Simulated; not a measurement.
# Na4O8Co2Ge2, a composed functional: a self-consistent calculation at fixed positions

Program: an electronic-structure code (development build), plane waves with its own PAW datasets. The cell is a slab in vacuum. It was generated, and needn't be a real material.

## Input

Lengths are in Å, energies in eV and positions fractional. Keys for the starting density, mixing and convergence are left out.

```yaml
crystal:
  lattice:
    - [7.678704, 0.0, 0.0]
    - [-0.191401, -7.17944, 0.0]
    - [0.0, 0.0, 19.84946785]
  atoms:
    - { symbol: Na, position: [0.151299, 0.269671, 0.45500641] }
    - { symbol: Na, position: [0.576056, 0.743559, 0.44166497] }
    - { symbol: O, position: [0.019068, 0.226258, 0.56896088] }
    - { symbol: O, position: [0.34123, 0.711957, 0.52829628] }
    - { symbol: O, position: [0.081516, 0.570006, 0.42822307] }
    - { symbol: O, position: [0.70876, 0.020886, 0.46894298] }
    - { symbol: O, position: [0.139329, 0.944863, 0.43050503] }
    - { symbol: O, position: [0.687136, 0.466173, 0.4407284] }
    - { symbol: Na, position: [0.830229, 0.490575, 0.55856329] }
    - { symbol: Na, position: [0.417682, 0.006295, 0.57177693] }
    - { symbol: Co, position: [0.844276, 0.025853, 0.54128548] }
    - { symbol: Co, position: [0.454036, 0.467201, 0.56558912] }
    - { symbol: O, position: [0.99818, 0.780723, 0.53828885] }
    - { symbol: O, position: [0.443283, 0.277288, 0.52662407] }
    - { symbol: Ge, position: [0.572035, 0.246614, 0.44759973] }
    - { symbol: Ge, position: [0.145048, 0.752767, 0.46957817] }
kpoints:
  mp_grid: { grid: [3, 3, 1], shift: [0.0, 0.0, 0.0] }
magnetization:
  spin_polarized: false
scf:
  occupations: { method: gaussian, width: 0.0213 }
  lower_state_search: "off"
hamiltonian:
  pseudopotentials: { kind: paw }
  xc: { exchange: { rpw86: 0.9, b88: 0.1 }, correlation: lda }
efield:
  axis: 3
  dipole_correction: true
basis:
  ecutwfc: 420
```

## Result

- Free energy: -29743.8063 eV per cell, -1858.9879 eV per atom (its zero depends on the PAW datasets)
- Energy extrapolated to zero smearing: -29743.8027 eV per cell
- Valence electrons: 146
- k-points at the start of the run: 5
- Spin: not polarised

Electrons near each atom are the smooth valence density's integral over a sphere (radii in Å: Na 1.40, O 0.95, Co 1.39, Ge 1.40). The spheres may overlap, only waves up to 11 Å⁻¹ are summed, and the values aren't ionic charges.

| Atom | Electrons |
|---|---|
| Na 1 | 8.28 |
| Na 2 | 8.33 |
| O 3 | 5.42 |
| O 4 | 5.59 |
| O 5 | 5.76 |
| O 6 | 5.64 |
| O 7 | 5.80 |
| O 8 | 5.59 |
| Na 9 | 8.23 |
| Na 10 | 8.29 |
| Co 11 | 16.63 |
| Co 12 | 17.33 |
| O 13 | 5.61 |
| O 14 | 5.91 |
| Ge 15 | 13.51 |
| Ge 16 | 15.70 |

Long-wave Fourier components of the smooth valence density, as its integral over the cell times exp(-iG·r), in electrons:

| h k l | d, Å | Re | Im |
|---|---|---|---|
| 0 0 1 | 19.849 | -137 | 2.76 |
| 0 0 2 | 9.925 | 111 | -4.86 |
| 1 0 0 | 7.676 | -7.19 | 0.36 |
| 0 1 0 | 7.179 | -1.03 | -4.23 |
| 1 0 1 | 7.159 | 4.71 | -2.91 |
| 1 0 -1 | 7.159 | 7.93 | 1.81 |
| 0 1 1 | 6.751 | 3.86 | 3.35 |
| 0 1 -1 | 6.751 | -3.39 | 3.65 |
| 0 0 3 | 6.617 | -74.2 | 5.83 |
| 1 0 2 | 6.072 | -0.73 | 4.80 |
| 1 0 -2 | 6.072 | -7.04 | -2.83 |
| 0 1 2 | 5.817 | -4.30 | -1.32 |
| 0 1 -2 | 5.817 | 8.15 | -1.72 |
| 1 -1 0 | 5.314 | 2.31 | -7.96 |

This state isn't known to be the ground state.
